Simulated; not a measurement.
# Se3Y4F4, PBE: a self-consistent calculation at fixed positions

Program: an electronic-structure code (development build), plane waves with its own PAW datasets. The cell is a crystal's, with a point defect. It was generated, and needn't be a real material.

## Input

Lengths are in Å, energies in eV and positions fractional. Keys for the starting density, mixing and convergence are left out.

```yaml
crystal:
  lattice:
    - [10.135922, 0.27147, -0.292468]
    - [0.172928, 6.596803, -0.03432]
    - [-0.120386, -0.022177, 4.059481]
  atoms:
    - { symbol: Se, position: [0.567371, 0.76923, 0.755054] }
    - { symbol: Se, position: [0.926843, 0.272693, 0.216644] }
    - { symbol: Se, position: [0.078321, 0.719313, 0.731005] }
    - { symbol: "Y", position: [0.159214, 0.049574, 0.236312] }
    - { symbol: "Y", position: [0.831442, 0.956682, 0.758801] }
    - { symbol: "Y", position: [0.659665, 0.471351, 0.266513] }
    - { symbol: "Y", position: [0.339908, 0.53067, 0.716665] }
    - { symbol: F, position: [0.475207, 0.086898, 0.700113] }
    - { symbol: F, position: [0.543161, 0.900263, 0.267734] }
    - { symbol: F, position: [0.946534, 0.412345, 0.770399] }
    - { symbol: F, position: [0.012251, 0.622042, 0.209912] }
kpoints:
  mp_grid: { grid: [2, 3, 5], shift: [0.5, 0.5, 0.0] }
magnetization:
  spin_polarized: false
scf:
  occupations: { method: cold, width: 0.0561 }
  lower_state_search: "off"
hamiltonian:
  pseudopotentials: { kind: paw }
  xc: pbe
basis:
  ecutwfc: 420
```

## Result

- Free energy: -35034.4451 eV per cell, -3184.9496 eV per atom (its zero depends on the PAW datasets)
- Energy extrapolated to zero smearing: -35034.4437 eV per cell
- Valence electrons: 120
- k-points at the start of the run: 15
- Spin: not polarised

Electrons near each atom are the smooth valence density's integral over a sphere (radii in Å: Se 1.40, Y 1.40, F 0.96). The spheres may overlap, only waves up to 11 Å⁻¹ are summed, and the values aren't ionic charges.

| Atom | Electrons |
|---|---|
| Se 1 | 15.03 |
| Se 2 | 15.06 |
| Se 3 | 14.97 |
| Y 4 | 8.74 |
| Y 5 | 8.71 |
| Y 6 | 8.72 |
| Y 7 | 8.70 |
| F 8 | 6.60 |
| F 9 | 6.65 |
| F 10 | 6.67 |
| F 11 | 6.66 |

Long-wave Fourier components of the smooth valence density, as its integral over the cell times exp(-iG·r), in electrons:

| h k l | d, Å | Re | Im |
|---|---|---|---|
| 1 0 0 | 10.112 | 12.8 | 8.62 |
| 0 1 0 | 6.590 | -2.92 | 15.8 |
| 1 1 0 | 5.659 | -3.73 | -12.0 |
| 1 -1 0 | 5.393 | -14.8 | 12.9 |
| 2 0 0 | 5.056 | 34.5 | -9.57 |
| 2 1 0 | 4.117 | 29.3 | 4.89 |
| 0 0 1 | 4.054 | 0.16 | 12.7 |
| 2 -1 0 | 3.913 | -30.4 | -13.3 |
| 1 0 -1 | 3.841 | 1.04 | 14.4 |
| 1 0 1 | 3.690 | 12.6 | -8.81 |
| 0 1 -1 | 3.466 | 26.1 | -2.63 |
| 0 1 1 | 3.440 | -28.2 | -2.28 |
| 3 0 0 | 3.371 | -0.84 | 15.0 |
| 1 1 -1 | 3.359 | 26.8 | 1.43 |

This state isn't known to be the ground state.
